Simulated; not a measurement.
# Au6Zr2, a composed functional: a self-consistent calculation at fixed positions

Program: an electronic-structure code (development build), plane waves with its own PAW datasets. The cell is a known structure type with other elements put in, at an estimated volume. It was generated, and needn't be a real material.

## Input

Lengths are in Å, energies in eV and positions fractional. Keys for the starting density, mixing and convergence are left out.

```yaml
crystal:
  lattice:
    - [5.109184, 0.0, 0.0]
    - [0.0, 3.403118, 0.0]
    - [-1.2082, 0.0, 8.673669]
  atoms:
    - { symbol: Au, position: [0.76355, 0.25, 0.55515] }
    - { symbol: Au, position: [0.23645, 0.75, 0.44485] }
    - { symbol: Au, position: [0.43267, 0.25, 0.16749] }
    - { symbol: Au, position: [0.56733, 0.75, 0.83251] }
    - { symbol: Au, position: [0.90477, 0.25, 0.16096] }
    - { symbol: Au, position: [0.09523, 0.75, 0.83904] }
    - { symbol: Zr, position: [0.28825, 0.25, 0.66571] }
    - { symbol: Zr, position: [0.71175, 0.75, 0.33429] }
kpoints:
  mp_grid: { grid: [3, 4, 1], shift: [0, 0, 0] }
magnetization:
  spin_polarized: false
scf:
  occupations: { method: fermi_dirac }
hamiltonian:
  pseudopotentials: { kind: paw }
  xc: { exchange: pbesol, correlation: pbesol, exx: { coeff: 0.28 } }
basis:
  ecutwfc: 420
```

## Result

The hybrid ran on the mesh above. Its free energy and density were then corrected to a 4×5×2 mesh, by adding the change that a PBEsol run showed between the two meshes.

- Free energy: -86602.7203 eV per cell, -10825.3400 eV per atom (its zero depends on the PAW datasets)
- Valence electrons: 138
- k-points at the start of the run: 6
- Spin: not polarised

Electrons near each atom are the smooth valence density's integral over a sphere (radii in Å: Au 1.40, Zr 1.40). The spheres may overlap, only waves up to 11 Å⁻¹ are summed, and the values aren't ionic charges.

| Atom | Electrons |
|---|---|
| Au 1 | 18.16 |
| Au 2 | 18.16 |
| Au 3 | 18.16 |
| Au 4 | 18.16 |
| Au 5 | 18.15 |
| Au 6 | 18.15 |
| Zr 7 | 10.54 |
| Zr 8 | 10.54 |

Long-wave Fourier components of the smooth valence density, as its integral over the cell times exp(-iG·r), in electrons:

| h k l | d, Å | Re | Im |
|---|---|---|---|
| 0 0 1 | 8.674 | -7.91 | 0.00 |
| 1 0 0 | 5.060 | -4.33 | 0.00 |
| 1 0 -1 | 4.660 | -8.64 | 0.00 |
| 0 0 2 | 4.337 | -13.3 | 0.00 |
| 1 0 1 | 4.130 | 6.26 | 0.00 |
| 1 0 -2 | 3.543 | -3.10 | 0.00 |
| 0 1 1 | 3.168 | -23.1 | 0.00 |
| 0 1 -1 | 3.168 | 23.1 | 0.00 |
| 1 0 2 | 3.089 | 14.2 | 0.00 |
| 0 0 3 | 2.891 | -45.5 | 0.00 |
| 1 1 0 | 2.824 | 15.0 | 0.00 |
| 1 -1 0 | 2.824 | -15.0 | 0.00 |
| 1 1 -1 | 2.748 | -13.4 | 0.00 |
| 1 -1 -1 | 2.748 | 13.4 | 0.00 |

This state isn't known to be the ground state.
